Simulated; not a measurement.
# BrNi, a composed functional: a self-consistent calculation at fixed positions

Program: an electronic-structure code (development build), plane waves with its own PAW datasets. The cell is a known structure type with other elements put in, then strained and with its atoms displaced. It was generated, and needn't be a real material.

## Input

Lengths are in Å, energies in eV and positions fractional. Keys for the starting density, mixing and convergence are left out.

```yaml
crystal:
  lattice:
    - [3.485517, -0.049043, 0.005883]
    - [-0.049043, 3.41664, 0.031851]
    - [0.005883, 0.031851, 3.401625]
  atoms:
    - { symbol: Br, position: [0.987517, 0.98742, 0.078567] }
    - { symbol: Ni, position: [0.553703, 0.607229, 0.504764] }
kpoints:
  mp_grid: { grid: [5, 5, 5], shift: [0.5, 0.0, 0.0] }
magnetization:
  spin_polarized: false
scf:
  occupations: { method: cold, width: 0.0201 }
  lower_state_search: "off"
hamiltonian:
  pseudopotentials: { kind: paw }
  xc: { exchange: r2scan, correlation: pbe }
basis:
  ecutwfc: 500
```

## Result

- Free energy: -8635.7518 eV per cell, -4317.8759 eV per atom (its zero depends on the PAW datasets)
- Energy extrapolated to zero smearing: -8635.7517 eV per cell
- Valence electrons: 25
- k-points at the start of the run: 63
- Spin: not polarised

Electrons near each atom are the smooth valence density's integral over a sphere (radii in Å: Br 1.40, Ni 1.38). The spheres may overlap, only waves up to 11 Å⁻¹ are summed, and the values aren't ionic charges.

| Atom | Electrons |
|---|---|
| Br 1 | 6.14 |
| Ni 2 | 17.05 |

Long-wave Fourier components of the smooth valence density, as its integral over the cell times exp(-iG·r), in electrons:

| h k l | d, Å | Re | Im |
|---|---|---|---|
| 1 0 0 | 3.484 | -10.0 | 5.12 |
| 0 1 0 | 3.415 | -7.69 | 9.29 |
| 0 0 1 | 3.401 | -11.3 | -1.28 |
| 1 -1 0 | 2.474 | 13.4 | 4.06 |
| 1 0 1 | 2.438 | 13.0 | -5.08 |
| 0 1 1 | 2.433 | 10.8 | -8.56 |
| 1 0 -1 | 2.429 | 13.1 | -2.81 |
| 1 1 0 | 2.405 | 8.02 | -10.1 |
| 0 1 -1 | 2.388 | 11.0 | -6.42 |
| 1 -1 -1 | 2.011 | -9.31 | -3.45 |
| 1 -1 1 | 1.991 | -9.46 | -3.55 |
| 1 1 1 | 1.978 | -4.66 | 8.88 |
| 1 1 -1 | 1.949 | -5.27 | 9.07 |
| 2 0 0 | 1.742 | 7.58 | -5.88 |

This state isn't known to be the ground state.
